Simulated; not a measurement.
# O6Ti2Co2, PBE: a self-consistent calculation at fixed positions

Program: an electronic-structure code (development build), plane waves with its own PAW datasets. The cell matches entry 2310633 of the Crystallography Open Database, at 0.966 times its volume per atom.

## Input

Lengths are in Å, energies in eV and positions fractional. Keys for the starting density, mixing and convergence are left out.

```yaml
crystal:
  lattice:
    - [5.42179245, 0.0, 0.0]
    - [3.10981504, 4.44127108, 0.0]
    - [3.10981504, 1.6188666, 4.13572066]
  atoms:
    - { symbol: O, position: [0.558, 0.956, 0.221] }
    - { symbol: O, position: [0.221, 0.558, 0.956] }
    - { symbol: O, position: [0.956, 0.221, 0.558] }
    - { symbol: O, position: [0.442, 0.044, 0.779] }
    - { symbol: O, position: [0.779, 0.442, 0.044] }
    - { symbol: O, position: [0.044, 0.779, 0.442] }
    - { symbol: Ti, position: [0.1465, 0.1465, 0.1465] }
    - { symbol: Ti, position: [0.8535, 0.8535, 0.8535] }
    - { symbol: Co, position: [0.3549, 0.3549, 0.3549] }
    - { symbol: Co, position: [0.6451, 0.6451, 0.6451] }
kpoints:
  mp_grid: { grid: [4, 4, 4], shift: [0.5, 0.5, 0.5] }
magnetization:
  spin_polarized: true
scf:
  occupations: { method: fermi_dirac }
hamiltonian:
  pseudopotentials: { kind: paw }
  xc: pbe
basis:
  ecutwfc: 420
```

## Result

- Free energy: -18661.9687 eV per cell, -1866.1969 eV per atom (its zero depends on the PAW datasets)
- Energy extrapolated to zero smearing: -18661.8933 eV per cell
- Valence electrons: 94
- k-points at the start of the run: 12
- Spin: collinear
- Total spin moment of the cell: about 6.0 μB

Electrons near each atom are the smooth valence density's integral over a sphere (radii in Å: O 0.95, Ti 1.40, Co 1.39). The spheres may overlap, only waves up to 11 Å⁻¹ are summed, and the values aren't ionic charges. The spin moments are the program's own, from other spheres that don't overlap.

| Atom | Electrons | Spin moment, μB |
|---|---|---|
| O 1 | 5.78 | 0.10 |
| O 2 | 5.78 | 0.10 |
| O 3 | 5.78 | 0.10 |
| O 4 | 5.78 | 0.10 |
| O 5 | 5.78 | 0.10 |
| O 6 | 5.78 | 0.10 |
| Ti 7 | 12.37 | 0.06 |
| Ti 8 | 12.37 | 0.06 |
| Co 9 | 16.53 | 2.46 |
| Co 10 | 16.53 | 2.46 |

Long-wave Fourier components of the smooth valence density, as its integral over the cell times exp(-iG·r), in electrons:

| h k l | d, Å | Re | Im |
|---|---|---|---|
| 1 1 1 | 4.587 | 6.53 | 0.00 |
| 0 0 1 | 4.136 | -4.46 | 0.00 |
| 0 1 0 | 4.136 | -4.46 | 0.00 |
| 1 0 0 | 4.136 | -4.46 | 0.00 |
| 0 1 1 | 3.668 | -14.9 | 0.00 |
| 1 0 1 | 3.668 | -14.9 | 0.00 |
| 1 1 0 | 3.668 | -14.9 | 0.00 |
| 1 1 2 | 2.695 | -29.1 | 0.00 |
| 1 2 1 | 2.695 | -29.1 | 0.00 |
| 2 1 1 | 2.695 | -29.1 | 0.00 |
| 0 1 -1 | 2.503 | 23.7 | 0.00 |
| 1 0 -1 | 2.503 | 23.7 | 0.00 |
| 1 -1 0 | 2.503 | 23.7 | 0.00 |
| 1 2 2 | 2.324 | 1.01 | 0.00 |

This state isn't known to be the ground state.
